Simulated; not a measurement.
# HoK15F16, LDA +U: a self-consistent calculation at fixed positions

Program: an electronic-structure code (development build), plane waves with its own PAW datasets. The cell is a crystal's, with a point defect. It was generated, and needn't be a real material.

## Input

Lengths are in Å, energies in eV and positions fractional. Keys for the starting density, mixing and convergence are left out.

```yaml
crystal:
  lattice:
    - [-5.3554651, 5.3554651, 5.3554651]
    - [5.3554651, -5.3554651, 5.3554651]
    - [5.3554651, 5.3554651, -5.3554651]
  atoms:
    - { symbol: Ho, position: [0.0, 0.0, 0.0] }
    - { symbol: K, position: [0.0, 0.25, 0.75] }
    - { symbol: K, position: [0.0, 0.5, 0.5] }
    - { symbol: K, position: [0.0, 0.75, 0.25] }
    - { symbol: K, position: [0.25, 0.0, 0.75] }
    - { symbol: K, position: [0.25, 0.25, 0.5] }
    - { symbol: K, position: [0.25, 0.5, 0.25] }
    - { symbol: K, position: [0.25, 0.75, 0.0] }
    - { symbol: K, position: [0.5, 0.0, 0.5] }
    - { symbol: K, position: [0.5, 0.25, 0.25] }
    - { symbol: K, position: [0.5, 0.5, 0.0] }
    - { symbol: K, position: [0.5, 0.75, 0.75] }
    - { symbol: K, position: [0.75, 0.0, 0.25] }
    - { symbol: K, position: [0.75, 0.25, 0.0] }
    - { symbol: K, position: [0.75, 0.5, 0.75] }
    - { symbol: K, position: [0.75, 0.75, 0.5] }
    - { symbol: F, position: [0.5, 0.5, 0.5] }
    - { symbol: F, position: [0.5, 0.75, 0.25] }
    - { symbol: F, position: [0.5, 0.0, 0.0] }
    - { symbol: F, position: [0.5, 0.25, 0.75] }
    - { symbol: F, position: [0.75, 0.5, 0.25] }
    - { symbol: F, position: [0.748454408, 0.748454408, 0.0] }
    - { symbol: F, position: [0.748454408, 0.0, 0.748454408] }
    - { symbol: F, position: [0.75, 0.25, 0.5] }
    - { symbol: F, position: [0.0, 0.5, 0.0] }
    - { symbol: F, position: [0.0, 0.748454408, 0.748454408] }
    - { symbol: F, position: [0.0, 0.0, 0.5] }
    - { symbol: F, position: [0.0, 0.251545592, 0.251545592] }
    - { symbol: F, position: [0.25, 0.5, 0.75] }
    - { symbol: F, position: [0.25, 0.75, 0.5] }
    - { symbol: F, position: [0.251545592, 0.0, 0.251545592] }
    - { symbol: F, position: [0.251545592, 0.251545592, 0.0] }
kpoints:
  mp_grid: { grid: [3, 3, 3], shift: [0.5, 0.5, 0.5] }
magnetization:
  spin_polarized: true
  initial_magnetization: 4.0
scf:
  occupations: { method: fermi_dirac }
hamiltonian:
  pseudopotentials: { kind: paw }
  xc: lda
  hubbard:
    projectors: all-electron-ortho-atomic
    sites: [{ species: Ho, l: f, u_eff: 4.38 }]
basis:
  ecutwfc: 420
total_charge: 2
```

## Result

- Free energy: -46294.6134 eV per cell, -1446.7067 eV per atom (its zero depends on the PAW datasets)
- Energy extrapolated to zero smearing: -46294.4916 eV per cell
- Valence electrons: 266
- k-points at the start of the run: 14 (the crystal's symmetry wasn't imposed)
- Spin: collinear

Electrons near each atom are the smooth valence density's integral over a sphere (radii in Å: Ho 1.40, K 1.40, F 0.96). The spheres may overlap, only waves up to 11 Å⁻¹ are summed, and the values aren't ionic charges. The spin moments are the program's own, from other spheres that don't overlap.

| Atom | Electrons | Spin moment, μB |
|---|---|---|
| Ho 1 | 18.41 | 3.67 |
| K 2 | 7.85 | 0.00 |
| K 3 | 7.84 | 0.00 |
| K 4 | 7.85 | 0.00 |
| K 5 | 7.85 | 0.00 |
| K 6 | 7.85 | 0.00 |
| K 7 | 7.85 | 0.00 |
| K 8 | 7.85 | 0.00 |
| K 9 | 7.84 | 0.00 |
| K 10 | 7.85 | 0.00 |
| K 11 | 7.84 | 0.00 |
| K 12 | 7.85 | 0.00 |
| K 13 | 7.85 | 0.00 |
| K 14 | 7.85 | 0.00 |
| K 15 | 7.85 | 0.00 |
| K 16 | 7.85 | 0.00 |
| F 17 | 6.64 | 0.00 |
| F 18 | 6.63 | 0.00 |
| F 19 | 6.64 | 0.00 |
| F 20 | 6.63 | 0.00 |
| F 21 | 6.63 | 0.00 |
| F 22 | 6.62 | 0.00 |
| F 23 | 6.62 | 0.00 |
| F 24 | 6.63 | 0.00 |
| F 25 | 6.64 | 0.00 |
| F 26 | 6.62 | 0.00 |
| F 27 | 6.64 | 0.00 |
| F 28 | 6.62 | 0.00 |
| F 29 | 6.63 | 0.00 |
| F 30 | 6.63 | 0.00 |
| F 31 | 6.62 | 0.00 |
| F 32 | 6.62 | 0.00 |

Eigenvalues of the Hubbard occupation matrices (spin up; spin down):

- Ho 1 4f: 1.00 1.00 1.00 1.00 1.00 1.00 1.00; 0.00 0.01 0.01 0.33 1.00 1.00 1.00

Long-wave Fourier components of the smooth valence density, as its integral over the cell times exp(-iG·r), in electrons:

| h k l | d, Å | Re | Im |
|---|---|---|---|
| 0 0 1 | 7.574 | 10.4 | 0.00 |
| 0 1 0 | 7.574 | 10.4 | 0.00 |
| 0 1 -1 | 7.574 | 10.4 | 0.00 |
| 1 0 0 | 7.574 | 10.4 | 0.00 |
| 1 0 -1 | 7.574 | 10.4 | 0.00 |
| 1 -1 0 | 7.574 | 10.4 | 0.00 |
| 1 1 -1 | 5.356 | 9.96 | 0.00 |
| 1 -1 1 | 5.356 | 9.96 | 0.00 |
| 1 -1 -1 | 5.356 | 9.96 | 0.00 |
| 0 1 1 | 4.373 | 9.48 | 0.00 |
| 0 1 -2 | 4.373 | 9.48 | 0.00 |
| 1 0 1 | 4.373 | 9.48 | 0.00 |
| 1 0 -2 | 4.373 | 9.48 | 0.00 |
| 1 -2 0 | 4.373 | 9.48 | 0.00 |

This state isn't known to be the ground state. An open f shell has many self-consistent states, and a run often ends in a higher one.
